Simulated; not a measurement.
# NiBr3Cs, r2SCAN: a self-consistent calculation at fixed positions

Program: an electronic-structure code (development build), plane waves with its own PAW datasets. The cell is a known structure type with other elements put in, at an estimated volume. It was generated, and needn't be a real material.

## Input

Lengths are in Å, energies in eV and positions fractional. Keys for the starting density, mixing and convergence are left out.

```yaml
crystal:
  lattice:
    - [5.17257986, 0.0, 0.0]
    - [0.0, 5.17257986, 0.0]
    - [0.0, 0.0, 5.17257986]
  atoms:
    - { symbol: Ni, position: [0.0, 0.0, 0.0], spin: 2.0 }
    - { symbol: Br, position: [0.5, 0.0, 0.0] }
    - { symbol: Br, position: [0.0, 0.5, 0.0] }
    - { symbol: Br, position: [0.0, 0.0, 0.5] }
    - { symbol: Cs, position: [0.5, 0.5, 0.5] }
kpoints:
  mp_grid: { grid: [4, 4, 4], shift: [0.0, 0.0, 0.0] }
magnetization:
  spin_polarized: true
scf:
  occupations: { method: fermi_dirac }
hamiltonian:
  pseudopotentials: { kind: paw }
  xc: r2scan
basis:
  ecutwfc: 500
```

## Result

- Free energy: -19915.4973 eV per cell, -3983.0995 eV per atom (its zero depends on the PAW datasets)
- Energy extrapolated to zero smearing: -19915.4878 eV per cell
- Valence electrons: 48
- k-points at the start of the run: 10
- Spin: collinear
- Total spin moment of the cell: about 1.9 μB

Electrons near each atom are the smooth valence density's integral over a sphere (radii in Å: Ni 1.38, Br 1.40, Cs 1.40). The spheres may overlap, only waves up to 11 Å⁻¹ are summed, and the values aren't ionic charges. The spin moments are the program's own, from other spheres that don't overlap.

| Atom | Electrons | Spin moment, μB |
|---|---|---|
| Ni 1 | 17.00 | 1.62 |
| Br 2 | 6.17 | 0.08 |
| Br 3 | 6.17 | 0.08 |
| Br 4 | 6.17 | 0.08 |
| Cs 5 | 6.69 | 0.00 |

Long-wave Fourier components of the smooth valence density, as the integral over the cell of the density times exp(-iG·r), in electrons:

| h k l | d, Å | Re | Im |
|---|---|---|---|
| 0 0 1 | 5.173 | 15.2 | 0.00 |
| 0 1 0 | 5.173 | 15.2 | 0.00 |
| 1 0 0 | 5.173 | 15.2 | 0.00 |
| 0 1 1 | 3.658 | 14.7 | 0.00 |
| 0 1 -1 | 3.658 | 14.7 | 0.00 |
| 1 0 1 | 3.658 | 14.7 | 0.00 |
| 1 0 -1 | 3.658 | 14.7 | 0.00 |
| 1 1 0 | 3.658 | 14.7 | 0.00 |
| 1 -1 0 | 3.658 | 14.7 | 0.00 |
| 1 1 1 | 2.986 | 1.87 | 0.00 |
| 1 1 -1 | 2.986 | 1.87 | 0.00 |
| 1 -1 1 | 2.986 | 1.87 | 0.00 |
| 1 -1 -1 | 2.986 | 1.87 | 0.00 |
| 0 0 2 | 2.586 | 20.7 | 0.00 |

This state isn't known to be the ground state.
